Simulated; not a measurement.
# Pb2V6, PBE: a self-consistent calculation at fixed positions

Program: an electronic-structure code (development build), plane waves with its own PAW datasets. The cell is strained, with displaced atoms. It was generated, and needn't be a real material.

## Input

Lengths are in Å, energies in eV and positions fractional. Keys for the starting density, mixing and convergence are left out.

```yaml
crystal:
  lattice:
    - [4.850591, -0.046612, -0.133709]
    - [-0.046612, 4.938453, 0.009125]
    - [-0.133709, 0.009125, 4.877235]
  atoms:
    - { symbol: Pb, position: [0.022608, 0.007512, 0.002897] }
    - { symbol: Pb, position: [0.491518, 0.487765, 0.489207] }
    - { symbol: V, position: [0.241148, 0.002005, 0.512173] }
    - { symbol: V, position: [0.497775, 0.763149, 0.991282] }
    - { symbol: V, position: [0.728487, 0.99327, 0.498262] }
    - { symbol: V, position: [0.49978, 0.254683, 0.986926] }
    - { symbol: V, position: [0.008288, 0.505157, 0.764336] }
    - { symbol: V, position: [0.014035, 0.490435, 0.25779] }
kpoints:
  mp_grid: { grid: [4, 4, 4], shift: [0.0, 0.5, 0.0] }
magnetization:
  spin_polarized: false
scf:
  occupations: { method: fermi_dirac }
  lower_state_search: "off"
hamiltonian:
  pseudopotentials: { kind: paw }
  xc: pbe
basis:
  ecutwfc: 420
```

## Result

- Free energy: -41284.5118 eV per cell, -5160.5640 eV per atom (its zero depends on the PAW datasets)
- Energy extrapolated to zero smearing: -41284.3598 eV per cell
- Valence electrons: 106
- k-points at the start of the run: 32
- Spin: not polarised

Electrons near each atom are the smooth valence density's integral over a sphere (radii in Å: Pb 1.40, V 1.40). The spheres may overlap, only waves up to 11 Å⁻¹ are summed, and the values aren't ionic charges.

| Atom | Electrons |
|---|---|
| Pb 1 | 12.67 |
| Pb 2 | 12.67 |
| V 3 | 12.57 |
| V 4 | 12.48 |
| V 5 | 12.45 |
| V 6 | 12.53 |
| V 7 | 12.48 |
| V 8 | 12.52 |

Long-wave Fourier components of the smooth valence density, as the integral over the cell of the density times exp(-iG·r), in electrons:

| h k l | d, Å | Re | Im |
|---|---|---|---|
| 0 1 0 | 4.938 | 0.62 | -1.36 |
| 0 0 1 | 4.872 | 0.46 | 1.25 |
| 1 0 0 | 4.845 | -1.02 | -3.88 |
| 1 0 -1 | 3.534 | -0.61 | -0.06 |
| 1 -1 0 | 3.491 | -2.07 | 0.47 |
| 0 1 1 | 3.473 | -1.85 | 1.10 |
| 0 1 -1 | 3.463 | -0.57 | -1.06 |
| 1 1 0 | 3.426 | -3.16 | 0.42 |
| 1 0 1 | 3.345 | 0.02 | -1.63 |
| 1 -1 -1 | 2.895 | -2.67 | 0.08 |
| 1 1 -1 | 2.852 | 0.30 | -1.57 |
| 1 -1 1 | 2.783 | 1.24 | -1.19 |
| 1 1 1 | 2.755 | 0.43 | -2.54 |
| 0 2 0 | 2.469 | 26.1 | 2.75 |

This state isn't known to be the ground state.
